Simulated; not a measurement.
# FeCF5, a composed functional: a self-consistent calculation at fixed positions

Program: an electronic-structure code (development build), plane waves with its own PAW datasets. The cell is a known structure type with other elements put in, at an estimated volume. It was generated, and needn't be a real material.

## Input

Lengths are in Å, energies in eV and positions fractional. Keys for the starting density, mixing and convergence are left out.

```yaml
crystal:
  lattice:
    - [0.0, 0.0, 3.496527]
    - [3.65089, -3.048429, 1.748264]
    - [3.65089, 3.048429, -1.748264]
  atoms:
    - { symbol: Fe, position: [0.0, 0.0, 0.0] }
    - { symbol: C, position: [0.0, 0.5, 0.5] }
    - { symbol: F, position: [0.0, 0.742, 0.742] }
    - { symbol: F, position: [0.0, 0.258, 0.258] }
    - { symbol: F, position: [0.5, 0.5, 0.5] }
    - { symbol: F, position: [0.709, 0.791, 0.209] }
    - { symbol: F, position: [0.291, 0.209, 0.791] }
kpoints:
  mp_grid: { grid: [6, 4, 4], shift: [0.0, 0.0, 0.0] }
magnetization:
  spin_polarized: false
scf:
  occupations: { method: tetrahedron }
  lower_state_search: "off"
hamiltonian:
  pseudopotentials: { kind: paw }
  xc: { exchange: b88, correlation: lyp }
basis:
  ecutwfc: 420
```

## Result

- Free energy: -8784.4874 eV per cell, -1254.9268 eV per atom (its zero depends on the PAW datasets)
- Valence electrons: 55
- k-points at the start of the run: 34
- Spin: not polarised

Electrons near each atom are the smooth valence density's integral over a sphere (radii in Å: Fe 1.40, C 1.06, F 0.96). The spheres may overlap, only waves up to 11 Å⁻¹ are summed, and the values aren't ionic charges.

| Atom | Electrons |
|---|---|
| Fe 1 | 15.57 |
| C 2 | 3.27 |
| F 3 | 6.70 |
| F 4 | 6.70 |
| F 5 | 6.65 |
| F 6 | 6.65 |
| F 7 | 6.65 |

Long-wave Fourier components of the smooth valence density, as its integral over the cell times exp(-iG·r), in electrons:

| h k l | d, Å | Re | Im |
|---|---|---|---|
| 0 0 1 | 4.680 | 6.90 | 0.00 |
| 0 1 0 | 4.680 | 6.90 | 0.00 |
| 0 1 1 | 3.651 | 20.4 | 0.00 |
| 1 0 -1 | 3.154 | 3.46 | 0.00 |
| 1 1 0 | 3.154 | 3.46 | 0.00 |
| 0 1 -1 | 3.048 | 20.2 | 0.00 |
| 1 0 0 | 3.033 | 15.9 | 0.00 |
| 1 1 -1 | 3.033 | 15.9 | 0.00 |
| 0 0 2 | 2.340 | -1.59 | 0.00 |
| 0 2 0 | 2.340 | -1.59 | 0.00 |
| 1 0 -2 | 2.333 | -5.06 | 0.00 |
| 1 1 1 | 2.333 | -5.06 | 0.00 |
| 1 -1 -1 | 2.333 | -5.06 | 0.00 |
| 1 2 0 | 2.333 | -5.06 | 0.00 |

This state isn't known to be the ground state.
